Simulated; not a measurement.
# Al2P2O8, PBE: a self-consistent calculation at fixed positions

Program: an electronic-structure code (development build), plane waves with its own PAW datasets. The cell matches entry 1544551 of the Crystallography Open Database, at 1.005 times its volume per atom.

## Input

Lengths are in Å, energies in eV and positions fractional. Keys for the starting density, mixing and convergence are left out.

```yaml
crystal:
  lattice:
    - [2.522772, 3.651946, 0.0]
    - [2.522772, -3.651946, 0.0]
    - [0.0, 0.0, -5.759424]
  atoms:
    - { symbol: Al, position: [0.0, 0.0, 0.0] }
    - { symbol: Al, position: [0.0, 0.0, 0.5] }
    - { symbol: P, position: [0.3504, 0.6496, 0.75] }
    - { symbol: P, position: [0.6496, 0.3504, 0.25] }
    - { symbol: O, position: [0.2284, 0.2696, 0.75] }
    - { symbol: O, position: [0.7716, 0.7304, 0.25] }
    - { symbol: O, position: [0.2696, 0.2284, 0.25] }
    - { symbol: O, position: [0.7304, 0.7716, 0.75] }
    - { symbol: O, position: [0.7519, 0.2481, 0.031] }
    - { symbol: O, position: [0.2481, 0.7519, 0.531] }
    - { symbol: O, position: [0.2481, 0.7519, 0.969] }
    - { symbol: O, position: [0.7519, 0.2481, 0.469] }
kpoints:
  mp_grid: { grid: [4, 4, 3], shift: [0.5, 0.5, 0.0] }
magnetization:
  spin_polarized: false
scf:
  occupations: { method: fermi_dirac }
  lower_state_search: "off"
hamiltonian:
  pseudopotentials: { kind: paw }
  xc: pbe
basis:
  ecutwfc: 420
```

## Result

- Free energy: -7135.4857 eV per cell, -594.6238 eV per atom (its zero depends on the PAW datasets)
- Energy extrapolated to zero smearing: -7135.4857 eV per cell
- Valence electrons: 64
- k-points at the start of the run: 12
- Spin: not polarised

Electrons near each atom are the smooth valence density's integral over a sphere (radii in Å: Al 1.40, P 1.39, O 0.95). The spheres may overlap, only waves up to 11 Å⁻¹ are summed, and the values aren't ionic charges.

| Atom | Electrons |
|---|---|
| Al 1 | 4.03 |
| Al 2 | 4.03 |
| P 3 | 10.23 |
| P 4 | 10.23 |
| O 5 | 6.00 |
| O 6 | 6.00 |
| O 7 | 6.00 |
| O 8 | 6.00 |
| O 9 | 6.07 |
| O 10 | 6.07 |
| O 11 | 6.07 |
| O 12 | 6.07 |

Long-wave Fourier components of the smooth valence density, as its integral over the cell times exp(-iG·r), in electrons:

| h k l | d, Å | Re | Im |
|---|---|---|---|
| 0 1 0 | 4.151 | -0.45 | 0.00 |
| 1 0 0 | 4.151 | -0.45 | 0.00 |
| 1 -1 0 | 3.652 | -0.67 | 0.00 |
| 0 1 1 | 3.368 | -6.78 | 0.00 |
| 0 1 -1 | 3.368 | 6.78 | 0.00 |
| 1 0 1 | 3.368 | 6.78 | 0.00 |
| 1 0 -1 | 3.368 | -6.78 | 0.00 |
| 1 -1 1 | 3.084 | -7.59 | 0.00 |
| 1 -1 -1 | 3.084 | 7.59 | 0.00 |
| 0 0 2 | 2.880 | -3.35 | 0.00 |
| 1 1 0 | 2.523 | 2.24 | 0.00 |
| 0 1 2 | 2.366 | 1.21 | 0.00 |
| 0 1 -2 | 2.366 | 1.21 | 0.00 |
| 1 0 2 | 2.366 | 1.21 | 0.00 |

This state isn't known to be the ground state.
